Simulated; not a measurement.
# Pb2Mg2O8, r2SCAN with spin-orbit coupling: a self-consistent calculation at fixed positions

Program: an electronic-structure code (development build), plane waves with its own PAW datasets. The cell is a known structure type with other elements put in, at an estimated volume. It was generated, and needn't be a real material.

## Input

Lengths are in Å, energies in eV and positions fractional. Keys for the starting density, mixing and convergence are left out.

```yaml
crystal:
  lattice:
    - [0.0, 5.418186, 0.0]
    - [5.418186, 0.0, 0.0]
    - [2.709093, 2.709093, -5.954985]
  atoms:
    - { symbol: Pb, position: [0.875, 0.625, 0.75] }
    - { symbol: Pb, position: [0.125, 0.375, 0.25] }
    - { symbol: Mg, position: [0.375, 0.125, 0.75] }
    - { symbol: Mg, position: [0.625, 0.875, 0.25] }
    - { symbol: O, position: [0.15252, 0.2735, 0.91504] }
    - { symbol: O, position: [0.7735, 0.93244, 0.41504] }
    - { symbol: O, position: [0.43244, 0.81146, 0.91504] }
    - { symbol: O, position: [0.31146, 0.65252, 0.41504] }
    - { symbol: O, position: [0.84748, 0.7265, 0.08496] }
    - { symbol: O, position: [0.2265, 0.06756, 0.58496] }
    - { symbol: O, position: [0.56756, 0.18854, 0.08496] }
    - { symbol: O, position: [0.68854, 0.34748, 0.58496] }
kpoints:
  mp_grid: { grid: [4, 4, 3], shift: [0.0, 0.0, 0.0] }
magnetization:
  noncollinear: true
  spin_orbit: true
scf:
  occupations: { method: gaussian, width: 0.2594 }
hamiltonian:
  pseudopotentials: { kind: paw_fr }
  xc: r2scan
basis:
  ecutwfc: 500
```

## Result

- Free energy: -32157.8159 eV per cell, -2679.8180 eV per atom (its zero depends on the PAW datasets)
- Energy extrapolated to zero smearing: -32157.5405 eV per cell
- Valence electrons: 96
- k-points at the start of the run: 26
- Spin: spinor wavefunctions, with every site's spin moment under 0.01 μB

Electrons near each atom are the smooth valence density's integral over a sphere (radii in Å: Pb 1.40, Mg 1.40, O 0.95). The spheres may overlap, only waves up to 11 Å⁻¹ are summed, and the values aren't ionic charges.

| Atom | Electrons |
|---|---|
| Pb 1 | 11.54 |
| Pb 2 | 11.54 |
| Mg 3 | 11.54 |
| Mg 4 | 11.54 |
| O 5 | 5.47 |
| O 6 | 5.47 |
| O 7 | 5.47 |
| O 8 | 5.47 |
| O 9 | 5.47 |
| O 10 | 5.47 |
| O 11 | 5.47 |
| O 12 | 5.47 |

Long-wave Fourier components of the smooth valence density, as its integral over the cell times exp(-iG·r), in electrons:

| h k l | d, Å | Re | Im |
|---|---|---|---|
| 0 1 0 | 4.932 | 3.27 | 0.00 |
| 0 1 1 | 4.932 | 3.27 | 0.00 |
| 1 0 0 | 4.932 | -3.27 | 0.00 |
| 1 0 1 | 4.932 | 3.27 | 0.00 |
| 1 1 0 | 3.222 | -31.9 | 0.00 |
| 1 1 2 | 3.222 | 31.9 | 0.00 |
| 1 -1 1 | 3.222 | 31.9 | 0.00 |
| 1 -1 -1 | 3.222 | -31.9 | 0.00 |
| 0 1 2 | 3.202 | -6.22 | 0.00 |
| 0 1 -1 | 3.202 | -6.22 | 0.00 |
| 1 0 2 | 3.202 | 6.22 | 0.00 |
| 1 0 -1 | 3.202 | -6.22 | 0.00 |
| 0 0 2 | 2.978 | -11.8 | 0.00 |
| 0 2 1 | 2.709 | 7.91 | 0.00 |

A later search on this cell and these settings reached a state 142 meV per atom lower, so the state above isn't the ground state.
